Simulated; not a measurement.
# LaSi2Co2, a composed functional: a self-consistent calculation at fixed positions

Program: an electronic-structure code (development build), plane waves with its own PAW datasets. The cell matches entry 1521864 of the Crystallography Open Database, at 0.975 times its volume per atom.

## Input

Lengths are in Å, energies in eV and positions fractional. Keys for the starting density, mixing and convergence are left out.

```yaml
crystal:
  lattice:
    - [0.0, 3.984657, 0.0]
    - [3.984657, 0.0, 0.0]
    - [1.992329, 1.992329, -4.998176]
  atoms:
    - { symbol: La, position: [0.0, 0.0, 0.0] }
    - { symbol: Si, position: [0.38, 0.38, 0.24] }
    - { symbol: Si, position: [0.62, 0.62, 0.76] }
    - { symbol: Co, position: [0.75, 0.25, 0.5], spin: 3.0 }
    - { symbol: Co, position: [0.25, 0.75, 0.5], spin: 3.0 }
kpoints:
  mp_grid: { grid: [5, 5, 4], shift: [0, 0, 0] }
magnetization:
  spin_polarized: true
scf:
  occupations: { method: fermi_dirac, width: 0.1467 }
hamiltonian:
  pseudopotentials: { kind: paw }
  xc:
    exchange: pbe
    correlation: pbe
    exx: [{ coeff: 0.301, omega: 0.711 }, { coeff: 0.099 }]
basis:
  ecutwfc: 420
```

## Result

- Free energy: -17778.9225 eV per cell, -3555.7845 eV per atom (its zero depends on the PAW datasets)
- Energy extrapolated to zero smearing: -17778.8837 eV per cell
- Valence electrons: 53
- k-points at the start of the run: 33
- Spin: collinear
- Total spin moment of the cell: about 0.0 μB

Electrons near each atom are the smooth valence density's integral over a sphere (radii in Å: La 1.40, Si 1.40, Co 1.39). The spheres may overlap, only waves up to 11 Å⁻¹ are summed, and the values aren't ionic charges. The spin moments are the program's own, from other spheres that don't overlap.

| Atom | Electrons | Spin moment, μB |
|---|---|---|
| La 1 | 8.35 | 0.00 |
| Si 2 | 3.73 | 0.00 |
| Si 3 | 3.73 | 0.00 |
| Co 4 | 16.75 | 1.77 |
| Co 5 | 16.75 | -1.77 |

Long-wave Fourier components of the smooth valence density, as its integral over the cell times exp(-iG·r), in electrons:

| h k l | d, Å | Re | Im |
|---|---|---|---|
| 0 0 1 | 4.998 | -22.5 | 0.00 |
| 1 0 0 | 3.701 | 2.93 | 0.00 |
| 0 1 0 | 3.701 | 2.93 | 0.00 |
| 0 1 1 | 3.701 | 2.92 | 0.00 |
| 1 0 1 | 3.701 | 2.92 | 0.00 |
| 1 1 1 | 2.818 | -19.1 | 0.00 |
| 1 -1 0 | 2.818 | -19.1 | 0.00 |
| 0 1 2 | 2.556 | 3.65 | 0.00 |
| 0 1 -1 | 2.556 | 3.65 | 0.00 |
| 1 0 2 | 2.556 | 3.65 | 0.00 |
| 1 0 -1 | 2.556 | 3.65 | 0.00 |
| 0 0 2 | 2.499 | 24.1 | 0.00 |
| 1 1 0 | 2.454 | 25.0 | 0.00 |
| 1 1 2 | 2.454 | 25.0 | 0.00 |

This state isn't known to be the ground state.
